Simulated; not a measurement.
# NCa2, r2SCAN: a self-consistent calculation at fixed positions

Program: an electronic-structure code (development build), plane waves with its own PAW datasets. The cell matches entry 1535922 of the Crystallography Open Database, at 0.973 times its volume per atom.

## Input

Lengths are in Å, energies in eV and positions fractional. Keys for the starting density, mixing and convergence are left out.

```yaml
crystal:
  lattice:
    - [3.520985, 0.0, 0.0]
    - [-1.760492, 3.049264, 0.0]
    - [-1.760492, 1.016418, 5.983593]
  atoms:
    - { symbol: "N", position: [0.0, 0.0, 0.0] }
    - { symbol: Ca, position: [0.2662, 0.7338, 0.7986] }
    - { symbol: Ca, position: [0.7338, 0.2662, 0.2014] }
kpoints:
  mp_grid: { grid: [6, 6, 3], shift: [0.0, 0.0, 0.5] }
magnetization:
  spin_polarized: false
scf:
  occupations: { method: fermi_dirac, width: 0.0822 }
  lower_state_search: "off"
hamiltonian:
  pseudopotentials: { kind: paw }
  xc: r2scan
basis:
  ecutwfc: 500
```

## Result

- Free energy: -4030.7498 eV per cell, -1343.5833 eV per atom (its zero depends on the PAW datasets)
- Energy extrapolated to zero smearing: -4030.7438 eV per cell
- Valence electrons: 25
- k-points at the start of the run: 34
- Spin: not polarised

Electrons near each atom are the smooth valence density's integral over a sphere (radii in Å: N 1.02, Ca 1.40). The spheres may overlap, only waves up to 11 Å⁻¹ are summed, and the values aren't ionic charges.

| Atom | Electrons |
|---|---|
| N 1 | 4.86 |
| Ca 2 | 8.66 |
| Ca 3 | 8.66 |

Long-wave Fourier components of the smooth valence density, as its integral over the cell times exp(-iG·r), in electrons:

| h k l | d, Å | Re | Im |
|---|---|---|---|
| 0 0 1 | 5.984 | 9.82 | 0.00 |
| 1 0 0 | 3.006 | 2.53 | 0.00 |
| 1 -1 -1 | 3.006 | 2.53 | 0.00 |
| 0 1 0 | 3.006 | 2.53 | 0.00 |
| 0 0 2 | 2.992 | -5.51 | 0.00 |
| 1 0 -1 | 2.887 | -7.25 | 0.00 |
| 1 -1 0 | 2.887 | -7.25 | 0.00 |
| 0 1 1 | 2.887 | -7.25 | 0.00 |
| 1 0 1 | 2.522 | 11.9 | 0.00 |
| 0 1 -1 | 2.522 | 11.9 | 0.00 |
| 1 -1 -2 | 2.522 | 11.9 | 0.00 |
| 1 0 -2 | 2.324 | -1.69 | 0.00 |
| 0 1 2 | 2.324 | -1.69 | 0.00 |
| 1 -1 1 | 2.324 | -1.69 | 0.00 |

This state isn't known to be the ground state.
